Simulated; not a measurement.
# O6Ti2Co2, a composed functional +U: a self-consistent calculation at fixed positions

Program: an electronic-structure code (development build), plane waves with its own PAW datasets. The cell is strained, with displaced atoms. It was generated, and needn't be a real material.

## Input

Lengths are in Å, energies in eV and positions fractional. Keys for the starting density, mixing and convergence are left out.

```yaml
crystal:
  lattice:
    - [2.315102, -4.45578, -0.021523]
    - [0.097854, 2.862522, -4.254863]
    - [5.572372, 0.074572, -0.077392]
  atoms:
    - { symbol: O, position: [0.813977, 0.768262, 0.727153] }
    - { symbol: O, position: [0.477765, 0.042044, 0.745118] }
    - { symbol: O, position: [0.200728, 0.434137, 0.744293] }
    - { symbol: O, position: [0.166355, 0.216506, 0.271713] }
    - { symbol: O, position: [0.53242, 0.962407, 0.253283] }
    - { symbol: O, position: [0.77582, 0.555484, 0.26462] }
    - { symbol: Ti, position: [0.70075, 0.852845, 0.430112] }
    - { symbol: Ti, position: [0.299783, 0.142915, 0.556353] }
    - { symbol: Co, position: [0.275275, 0.633233, 0.072321] }
    - { symbol: Co, position: [0.706627, 0.336655, 0.935912] }
kpoints:
  mp_grid: { grid: [5, 4, 4], shift: [0.5, 0.0, 0.0] }
magnetization:
  spin_polarized: false
scf:
  occupations: { method: fermi_dirac, width: 0.0434 }
  lower_state_search: "off"
hamiltonian:
  pseudopotentials: { kind: paw }
  xc: { exchange: { pbe: 0.11, rpbe: 0.89 }, correlation: pbesol }
  hubbard:
    projectors: all-electron-ortho-atomic
    sites:
      - { species: Co, l: d, u_eff: 3.03 }
      - { species: Ti, l: d, u_eff: 5.03 }
basis:
  ecutwfc: 420
```

## Result

- Free energy: -18699.2877 eV per cell, -1869.9288 eV per atom (its zero depends on the PAW datasets)
- Energy extrapolated to zero smearing: -18699.2575 eV per cell
- Valence electrons: 94
- k-points at the start of the run: 42
- Spin: not polarised

Electrons near each atom are the smooth valence density's integral over a sphere (radii in Å: O 0.95, Ti 1.40, Co 1.39). The spheres may overlap, only waves up to 11 Å⁻¹ are summed, and the values aren't ionic charges.

| Atom | Electrons |
|---|---|
| O 1 | 5.73 |
| O 2 | 5.75 |
| O 3 | 5.72 |
| O 4 | 5.77 |
| O 5 | 5.81 |
| O 6 | 5.75 |
| Ti 7 | 12.02 |
| Ti 8 | 11.71 |
| Co 9 | 16.43 |
| Co 10 | 16.55 |

Eigenvalues of the Hubbard occupation matrices (for one spin):

- Ti 7 3d: 0.14 0.16 0.19 0.28 0.30
- Ti 8 3d: 0.13 0.16 0.19 0.28 0.30
- Co 9 3d: 0.24 0.55 0.99 0.99 0.99
- Co 10 3d: 0.25 0.52 0.99 0.99 0.99

Long-wave Fourier components of the smooth valence density, as the integral over the cell of the density times exp(-iG·r), in electrons:

| h k l | d, Å | Re | Im |
|---|---|---|---|
| 0 0 1 | 4.708 | 7.18 | -1.37 |
| 0 1 0 | 4.246 | -4.09 | -1.83 |
| 1 0 1 | 4.209 | -3.57 | -0.33 |
| 1 -1 0 | 4.193 | -6.82 | 0.95 |
| 0 1 1 | 3.835 | -13.6 | -1.15 |
| 1 0 0 | 3.717 | -13.9 | 0.46 |
| 1 -1 1 | 3.688 | -15.0 | 0.25 |
| 1 -1 -1 | 2.768 | -31.7 | 1.52 |
| 1 0 2 | 2.766 | -29.1 | -1.44 |
| 0 1 -1 | 2.740 | -29.2 | -1.93 |
| 1 1 1 | 2.580 | 24.9 | 2.67 |
| 1 -2 0 | 2.562 | 23.7 | -3.34 |
| 2 -1 1 | 2.511 | 22.6 | -0.26 |
| 0 1 2 | 2.420 | 3.25 | -0.01 |

This state isn't known to be the ground state. Spin polarisation was switched off, and a magnetic state may lie much lower.
